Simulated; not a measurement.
# Ni2P2B7, r2SCAN: a self-consistent calculation at fixed positions

Program: an electronic-structure code (development build), plane waves with its own PAW datasets. The cell is a known structure type with other elements put in, at an estimated volume. It was generated, and needn't be a real material.

## Input

Lengths are in Å, energies in eV and positions fractional. Keys for the starting density, mixing and convergence are left out.

```yaml
crystal:
  lattice:
    - [-4.444287, 0.0, 0.0]
    - [-0.710919, -4.187886, 3.183078]
    - [-0.710919, 4.187886, 3.183078]
  atoms:
    - { symbol: Ni, position: [0.5, 0.3074, 0.6926] }
    - { symbol: Ni, position: [0.5, 0.6926, 0.3074] }
    - { symbol: P, position: [0.088, 0.213, 0.213] }
    - { symbol: P, position: [0.912, 0.787, 0.787] }
    - { symbol: B, position: [0.786, 0.369, 0.369] }
    - { symbol: B, position: [0.214, 0.631, 0.631] }
    - { symbol: B, position: [0.272, 0.077, 0.373] }
    - { symbol: B, position: [0.728, 0.627, 0.923] }
    - { symbol: B, position: [0.728, 0.923, 0.627] }
    - { symbol: B, position: [0.272, 0.373, 0.077] }
    - { symbol: B, position: [0.0, 0.0, 0.0] }
kpoints:
  mp_grid: { grid: [4, 4, 4], shift: [0.5, 0.5, 0.5] }
magnetization:
  spin_polarized: false
scf:
  occupations: { method: fermi_dirac }
  lower_state_search: "off"
hamiltonian:
  pseudopotentials: { kind: paw }
  xc: r2scan
basis:
  ecutwfc: 500
```

## Result

- Free energy: -14273.0172 eV per cell, -1297.5470 eV per atom (its zero depends on the PAW datasets)
- Energy extrapolated to zero smearing: -14272.9255 eV per cell
- Valence electrons: 67
- k-points at the start of the run: 20
- Spin: not polarised

Electrons near each atom are the smooth valence density's integral over a sphere (radii in Å: Ni 1.38, P 1.39, B 1.15). The spheres may overlap, only waves up to 11 Å⁻¹ are summed, and the values aren't ionic charges.

| Atom | Electrons |
|---|---|
| Ni 1 | 17.98 |
| Ni 2 | 17.98 |
| P 3 | 7.60 |
| P 4 | 7.60 |
| B 5 | 3.24 |
| B 6 | 3.24 |
| B 7 | 3.18 |
| B 8 | 3.18 |
| B 9 | 3.18 |
| B 10 | 3.18 |
| B 11 | 3.88 |

Long-wave Fourier components of the smooth valence density, as its integral over the cell times exp(-iG·r), in electrons:

| h k l | d, Å | Re | Im |
|---|---|---|---|
| 0 0 1 | 5.068 | -9.70 | 0.00 |
| 0 1 0 | 5.068 | -9.70 | 0.00 |
| 1 0 0 | 4.337 | -23.9 | 0.00 |
| 0 1 -1 | 4.188 | -13.4 | 0.00 |
| 1 0 1 | 3.620 | 8.36 | 0.00 |
| 1 1 0 | 3.620 | 8.36 | 0.00 |
| 0 1 1 | 3.183 | 19.9 | 0.00 |
| 1 0 -1 | 3.045 | 14.7 | 0.00 |
| 1 -1 0 | 3.045 | 14.7 | 0.00 |
| 1 1 -1 | 3.013 | 26.1 | 0.00 |
| 1 -1 1 | 3.013 | 26.1 | 0.00 |
| 1 1 1 | 2.883 | -32.3 | 0.00 |
| 0 1 -2 | 2.557 | 21.8 | 0.00 |
| 0 2 -1 | 2.557 | 21.8 | 0.00 |

This state isn't known to be the ground state.
